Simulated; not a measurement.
# Zn2C2O6, PBE: a self-consistent calculation at fixed positions

Program: an electronic-structure code (development build), plane waves with its own PAW datasets. The cell is a known structure type with other elements put in, at an estimated volume. It was generated, and needn't be a real material.

## Input

Lengths are in Å, energies in eV and positions fractional. Keys for the starting density, mixing and convergence are left out.

```yaml
crystal:
  lattice:
    - [2.309712, 4.000537, 0.0]
    - [-2.309712, 4.000537, 0.0]
    - [0.0, -2.667021, 5.099354]
  atoms:
    - { symbol: Zn, position: [0.0, 0.0, 0.0] }
    - { symbol: Zn, position: [0.5, 0.5, 0.5] }
    - { symbol: C, position: [0.25, 0.25, 0.75] }
    - { symbol: C, position: [0.75, 0.75, 0.25] }
    - { symbol: O, position: [0.51, 0.99, 0.75] }
    - { symbol: O, position: [0.25, 0.51, 0.75] }
    - { symbol: O, position: [0.99, 0.25, 0.75] }
    - { symbol: O, position: [0.49, 0.01, 0.25] }
    - { symbol: O, position: [0.75, 0.49, 0.25] }
    - { symbol: O, position: [0.01, 0.75, 0.25] }
kpoints:
  mp_grid: { grid: [5, 5, 4], shift: [0.0, 0.0, 0.5] }
magnetization:
  spin_polarized: false
scf:
  occupations: { method: cold, width: 0.0264 }
  lower_state_search: "off"
hamiltonian:
  pseudopotentials: { kind: paw }
  xc: pbe
basis:
  ecutwfc: 420
```

## Result

- Free energy: -10541.7492 eV per cell, -1054.1749 eV per atom (its zero depends on the PAW datasets)
- Energy extrapolated to zero smearing: -10541.7492 eV per cell
- Valence electrons: 68
- k-points at the start of the run: 30
- Spin: not polarised

Electrons near each atom are the smooth valence density's integral over a sphere (radii in Å: Zn 1.40, C 1.06, O 0.95). The spheres may overlap, only waves up to 11 Å⁻¹ are summed, and the values aren't ionic charges.

| Atom | Electrons |
|---|---|
| Zn 1 | 11.24 |
| Zn 2 | 11.24 |
| C 3 | 7.08 |
| C 4 | 7.08 |
| O 5 | 6.14 |
| O 6 | 6.14 |
| O 7 | 6.14 |
| O 8 | 6.14 |
| O 9 | 6.14 |
| O 10 | 6.14 |

Long-wave Fourier components of the smooth valence density, as its integral over the cell times exp(-iG·r), in electrons:

| h k l | d, Å | Re | Im |
|---|---|---|---|
| 0 1 -1 | 3.545 | 4.85 | 0.00 |
| 1 0 -1 | 3.545 | 4.85 | 0.00 |
| 1 1 0 | 3.545 | 4.85 | 0.00 |
| 1 0 1 | 2.764 | 27.1 | 0.00 |
| 0 1 1 | 2.764 | 27.1 | 0.00 |
| 1 1 -2 | 2.764 | 27.1 | 0.00 |
| 0 0 2 | 2.550 | -12.1 | 0.00 |
| 1 -1 0 | 2.310 | 9.10 | 0.00 |
| 1 2 -1 | 2.310 | 9.10 | 0.00 |
| 2 1 -1 | 2.310 | 9.10 | 0.00 |
| 1 -1 1 | 2.104 | -13.9 | 0.00 |
| 1 -1 -1 | 2.104 | 13.9 | 0.00 |
| 2 1 0 | 2.104 | 13.9 | 0.00 |
| 2 1 -2 | 2.104 | -13.9 | 0.00 |

This state isn't known to be the ground state.
